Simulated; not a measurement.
# Mo2Te4, PBE: a self-consistent calculation at fixed positions

Program: an electronic-structure code (development build), plane waves with its own PAW datasets. The cell is strained, with displaced atoms. It was generated, and needn't be a real material.

## Input

Lengths are in Å, energies in eV and positions fractional. Keys for the starting density, mixing and convergence are left out.

```yaml
crystal:
  lattice:
    - [1.81813, 3.021351, 0.068945]
    - [-1.742241, 2.977537, 0.054499]
    - [0.057378, 0.283071, 13.98722]
  atoms:
    - { symbol: Mo, position: [0.322738, 0.318716, 0.24786] }
    - { symbol: Mo, position: [0.658501, 0.69533, 0.748392] }
    - { symbol: Te, position: [0.3375, 0.335144, 0.626871] }
    - { symbol: Te, position: [0.6583, 0.693967, 0.124018] }
    - { symbol: Te, position: [0.347573, 0.298638, 0.87671] }
    - { symbol: Te, position: [0.683552, 0.680478, 0.372215] }
kpoints:
  mp_grid: { grid: [6, 6, 2], shift: [0.0, 0.5, 0.5] }
magnetization:
  spin_polarized: false
scf:
  occupations: { method: fermi_dirac }
  lower_state_search: "off"
hamiltonian:
  pseudopotentials: { kind: paw }
  xc: pbe
basis:
  ecutwfc: 420
```

## Result

- Free energy: -37832.7406 eV per cell, -6305.4568 eV per atom (its zero depends on the PAW datasets)
- Energy extrapolated to zero smearing: -37832.7381 eV per cell
- Valence electrons: 92
- k-points at the start of the run: 36
- Spin: not polarised

Electrons near each atom are the smooth valence density's integral over a sphere (radii in Å: Mo 1.40, Te 1.40). The spheres may overlap, only waves up to 11 Å⁻¹ are summed, and the values aren't ionic charges.

| Atom | Electrons |
|---|---|
| Mo 1 | 12.84 |
| Mo 2 | 12.82 |
| Te 3 | 14.30 |
| Te 4 | 14.28 |
| Te 5 | 14.24 |
| Te 6 | 14.27 |

Long-wave Fourier components of the smooth valence density, as its integral over the cell times exp(-iG·r), in electrons:

| h k l | d, Å | Re | Im |
|---|---|---|---|
| 0 0 1 | 13.978 | 0.55 | -0.11 |
| 0 0 2 | 6.989 | -25.1 | -0.60 |
| 0 0 3 | 4.659 | 1.10 | 0.27 |
| 0 0 4 | 3.494 | -24.4 | 0.79 |
| 1 0 0 | 3.094 | -27.7 | 0.32 |
| 1 0 1 | 3.039 | 8.01 | -2.18 |
| 0 1 0 | 3.028 | -20.9 | 0.55 |
| 1 0 -1 | 3.004 | -10.8 | 1.34 |
| 1 1 0 | 2.997 | -31.5 | 1.02 |
| 0 1 1 | 2.968 | 11.7 | -0.19 |
| 1 1 1 | 2.955 | -10.0 | 0.69 |
| 0 1 -1 | 2.950 | -8.19 | -0.92 |
| 1 1 -1 | 2.906 | 8.49 | -2.15 |
| 1 0 2 | 2.858 | 6.21 | 1.22 |

This state isn't known to be the ground state.
